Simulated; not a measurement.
# As2Cs2H4O8, r2SCAN: a self-consistent calculation at fixed positions

Program: an electronic-structure code (development build), plane waves with its own PAW datasets. The cell is disordered. It was generated, and needn't be a real material.

## Input

Lengths are in Å, energies in eV and positions fractional. Keys for the starting density, mixing and convergence are left out.

```yaml
crystal:
  lattice:
    - [7.072109, -0.277542, 1.109382]
    - [-0.150901, 7.597066, 0.626893]
    - [-0.761259, 0.024412, 4.707603]
  atoms:
    - { symbol: As, position: [0.512955, 0.946374, 0.553012] }
    - { symbol: As, position: [0.933012, 0.209115, 0.22748] }
    - { symbol: Cs, position: [0.317959, 0.474504, 0.97296] }
    - { symbol: Cs, position: [0.827905, 0.627221, 0.409326] }
    - { symbol: H, position: [0.977772, 0.988021, 0.967983] }
    - { symbol: H, position: [0.140524, 0.900801, 0.165287] }
    - { symbol: H, position: [0.447096, 0.735931, 0.336863] }
    - { symbol: H, position: [0.182267, 0.140248, 0.405794] }
    - { symbol: O, position: [0.233398, 0.803851, 0.468026] }
    - { symbol: O, position: [0.776489, 0.887789, 0.869065] }
    - { symbol: O, position: [0.971724, 0.270515, 0.731412] }
    - { symbol: O, position: [0.059969, 0.795432, 0.887693] }
    - { symbol: O, position: [0.704945, 0.316298, 0.856829] }
    - { symbol: O, position: [0.687448, 0.017983, 0.160468] }
    - { symbol: O, position: [0.516234, 0.127791, 0.900708] }
    - { symbol: O, position: [0.606, 0.261209, 0.479344] }
kpoints:
  mp_grid: { grid: [3, 3, 4], shift: [0.0, 0.0, 0.0] }
magnetization:
  spin_polarized: false
scf:
  occupations: { method: fermi_dirac, width: 0.013 }
  lower_state_search: "off"
hamiltonian:
  pseudopotentials: { kind: paw }
  xc: r2scan
basis:
  ecutwfc: 500
```

## Result

- Free energy: -25682.0782 eV per cell, -1605.1299 eV per atom (its zero depends on the PAW datasets)
- Energy extrapolated to zero smearing: -25682.0747 eV per cell
- Valence electrons: 100
- k-points at the start of the run: 19
- Spin: not polarised

Electrons near each atom are the smooth valence density's integral over a sphere (radii in Å: As 1.40, Cs 1.40, H 0.66, O 0.95). The spheres may overlap, only waves up to 11 Å⁻¹ are summed, and the values aren't ionic charges.

| Atom | Electrons |
|---|---|
| As 1 | 13.47 |
| As 2 | 13.48 |
| Cs 3 | 6.68 |
| Cs 4 | 6.70 |
| H 5 | 0.42 |
| H 6 | 0.40 |
| H 7 | 0.51 |
| H 8 | 0.51 |
| O 9 | 5.33 |
| O 10 | 5.31 |
| O 11 | 5.33 |
| O 12 | 5.32 |
| O 13 | 5.23 |
| O 14 | 5.33 |
| O 15 | 5.30 |
| O 16 | 5.28 |

Long-wave Fourier components of the smooth valence density, as its integral over the cell times exp(-iG·r), in electrons:

| h k l | d, Å | Re | Im |
|---|---|---|---|
| 0 1 0 | 7.586 | 20.4 | -10.7 |
| 1 0 0 | 7.157 | -1.08 | 18.5 |
| 1 -1 0 | 5.327 | -24.0 | 10.8 |
| 1 1 0 | 5.092 | 3.38 | 4.44 |
| 0 0 1 | 4.750 | -2.20 | 1.90 |
| 0 1 1 | 4.198 | -9.38 | -7.58 |
| 1 0 -1 | 3.959 | 8.41 | 10.9 |
| 1 0 1 | 3.956 | 12.7 | -6.39 |
| 0 1 -1 | 3.873 | 0.44 | -7.48 |
| 0 2 0 | 3.793 | -12.9 | 8.63 |
| 1 -1 -1 | 3.662 | 3.96 | 8.04 |
| 1 1 1 | 3.581 | 0.58 | 9.75 |
| 2 0 0 | 3.578 | 10.8 | -0.43 |
| 1 -1 1 | 3.439 | 22.4 | 2.01 |

This state isn't known to be the ground state.
